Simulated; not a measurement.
# Co2K4, a composed functional: a self-consistent calculation at fixed positions

Program: an electronic-structure code (development build), plane waves with its own PAW datasets. The cell is a known structure type with other elements put in, at an estimated volume. It was generated, and needn't be a real material.

## Input

Lengths are in Å, energies in eV and positions fractional. Keys for the starting density, mixing and convergence are left out.

```yaml
crystal:
  lattice:
    - [6.41270067, 0.0, 0.0]
    - [0.0, 6.41270067, 0.0]
    - [0.0, 0.0, 4.42079154]
  atoms:
    - { symbol: Co, position: [0.0, 0.0, 0.0] }
    - { symbol: Co, position: [0.5, 0.5, 0.5] }
    - { symbol: K, position: [0.31, 0.31, 0.0] }
    - { symbol: K, position: [0.19, 0.81, 0.5] }
    - { symbol: K, position: [0.69, 0.69, 0.0] }
    - { symbol: K, position: [0.81, 0.19, 0.5] }
kpoints:
  mp_grid: { grid: [3, 3, 4], shift: [0.5, 0.5, 0.0] }
magnetization:
  spin_polarized: false
scf:
  occupations: { method: fermi_dirac }
  lower_state_search: "off"
hamiltonian:
  pseudopotentials: { kind: paw }
  xc: { exchange: rpbe, correlation: pbe }
basis:
  ecutwfc: 420
```

## Result

- Free energy: -16421.0639 eV per cell, -2736.8440 eV per atom (its zero depends on the PAW datasets)
- Energy extrapolated to zero smearing: -16420.7775 eV per cell
- Valence electrons: 70
- k-points at the start of the run: 9
- Spin: not polarised

Electrons near each atom are the smooth valence density's integral over a sphere (radii in Å: Co 1.39, K 1.40). The spheres may overlap, only waves up to 11 Å⁻¹ are summed, and the values aren't ionic charges.

| Atom | Electrons |
|---|---|
| Co 1 | 16.35 |
| Co 2 | 16.35 |
| K 3 | 7.96 |
| K 4 | 7.96 |
| K 5 | 7.96 |
| K 6 | 7.96 |

Long-wave Fourier components of the smooth valence density, as its integral over the cell times exp(-iG·r), in electrons:

| h k l | d, Å | Re | Im |
|---|---|---|---|
| 1 1 0 | 4.535 | 33.6 | 0.00 |
| 1 -1 0 | 4.535 | 33.6 | 0.00 |
| 0 1 1 | 3.640 | 19.1 | 0.00 |
| 0 1 -1 | 3.640 | 19.1 | 0.00 |
| 1 0 1 | 3.640 | 19.1 | 0.00 |
| 1 0 -1 | 3.640 | 19.1 | 0.00 |
| 0 2 0 | 3.206 | 10.5 | 0.00 |
| 2 0 0 | 3.206 | 10.5 | 0.00 |
| 1 1 1 | 3.165 | -18.3 | 0.00 |
| 1 1 -1 | 3.165 | -18.3 | 0.00 |
| 1 -1 1 | 3.165 | 18.3 | 0.00 |
| 1 -1 -1 | 3.165 | 18.3 | 0.00 |
| 1 2 0 | 2.868 | 12.3 | 0.00 |
| 1 -2 0 | 2.868 | -12.3 | 0.00 |

This state isn't known to be the ground state.
